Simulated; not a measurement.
# Ag2Cd4Ga2S8, r2SCAN: a self-consistent calculation at fixed positions

Program: an electronic-structure code (development build), plane waves with its own PAW datasets. The cell is a crystal's, with a point defect. It was generated, and needn't be a real material. It carries a charge of -1 e.

## Input

Lengths are in Å, energies in eV and positions fractional. Keys for the starting density, mixing and convergence are left out.

```yaml
crystal:
  lattice:
    - [8.331011, -0.05128, -0.24833]
    - [-0.043719, 7.347237, -0.095352]
    - [-0.201404, -0.090708, 6.592992]
  atoms:
    - { symbol: Ag, position: [0.004988, 0.339546, 0.494247] }
    - { symbol: Cd, position: [0.475406, 0.646508, 0.999636] }
    - { symbol: Cd, position: [0.276947, 0.807049, 0.493601] }
    - { symbol: Cd, position: [0.238906, 0.185657, 0.019688] }
    - { symbol: Ag, position: [0.762017, 0.81899, 0.503083] }
    - { symbol: Cd, position: [0.761134, 0.155923, 0.024021] }
    - { symbol: Ga, position: [0.512756, 0.323774, 0.505188] }
    - { symbol: Ga, position: [0.020823, 0.675245, 0.016579] }
    - { symbol: S, position: [0.253932, 0.172702, 0.386073] }
    - { symbol: S, position: [0.243673, 0.83707, 0.897043] }
    - { symbol: S, position: [0.73706, 0.158017, 0.404707] }
    - { symbol: S, position: [0.770875, 0.840528, 0.888257] }
    - { symbol: S, position: [0.979666, 0.695744, 0.355338] }
    - { symbol: S, position: [0.525623, 0.322468, 0.845083] }
    - { symbol: S, position: [0.502598, 0.637819, 0.394962] }
    - { symbol: S, position: [0.982765, 0.356625, 0.896862] }
kpoints:
  mp_grid: { grid: [2, 3, 3], shift: [0.0, 0.0, 0.5] }
magnetization:
  spin_polarized: false
scf:
  occupations: { method: cold, width: 0.0306 }
  lower_state_search: "off"
hamiltonian:
  pseudopotentials: { kind: paw }
  xc: r2scan
total_charge: -1
basis:
  ecutwfc: 500
```

## Result

- Free energy: -63109.0805 eV per cell, -3944.3175 eV per atom (its zero depends on the PAW datasets)
- Energy extrapolated to zero smearing: -63109.0807 eV per cell
- Valence electrons: 193
- k-points at the start of the run: 10
- Spin: not polarised

Electrons near each atom are the smooth valence density's integral over a sphere (radii in Å: Ag 1.40, Cd 1.40, Ga 1.40, S 1.32). The spheres may overlap, only waves up to 11 Å⁻¹ are summed, and the values aren't ionic charges.

| Atom | Electrons |
|---|---|
| Ag 1 | 17.97 |
| Cd 2 | 18.67 |
| Cd 3 | 18.69 |
| Cd 4 | 18.69 |
| Ag 5 | 18.18 |
| Cd 6 | 18.78 |
| Ga 7 | 12.08 |
| Ga 8 | 12.01 |
| S 9 | 5.36 |
| S 10 | 5.37 |
| S 11 | 5.36 |
| S 12 | 5.33 |
| S 13 | 5.45 |
| S 14 | 5.40 |
| S 15 | 5.42 |
| S 16 | 5.34 |

Long-wave Fourier components of the smooth valence density, as the integral over the cell of the density times exp(-iG·r), in electrons:

| h k l | d, Å | Re | Im |
|---|---|---|---|
| 1 0 0 | 8.319 | 0.54 | -2.39 |
| 0 1 0 | 7.345 | 0.25 | 0.72 |
| 0 0 1 | 6.582 | 0.86 | -6.51 |
| 1 -1 0 | 5.543 | -0.63 | 14.5 |
| 1 1 0 | 5.470 | 6.43 | -3.42 |
| 1 0 -1 | 5.321 | -2.51 | -0.68 |
| 1 0 1 | 5.016 | -6.01 | -7.24 |
| 0 1 -1 | 4.970 | 2.98 | -9.53 |
| 0 1 1 | 4.837 | 0.09 | -13.1 |
| 1 1 -1 | 4.337 | 9.43 | 1.79 |
| 1 -1 -1 | 4.282 | 6.11 | 3.41 |
| 1 -1 1 | 4.199 | 7.38 | 4.20 |
| 2 0 0 | 4.160 | -11.2 | 7.86 |
| 1 1 1 | 4.088 | 9.49 | 3.64 |

This state isn't known to be the ground state.
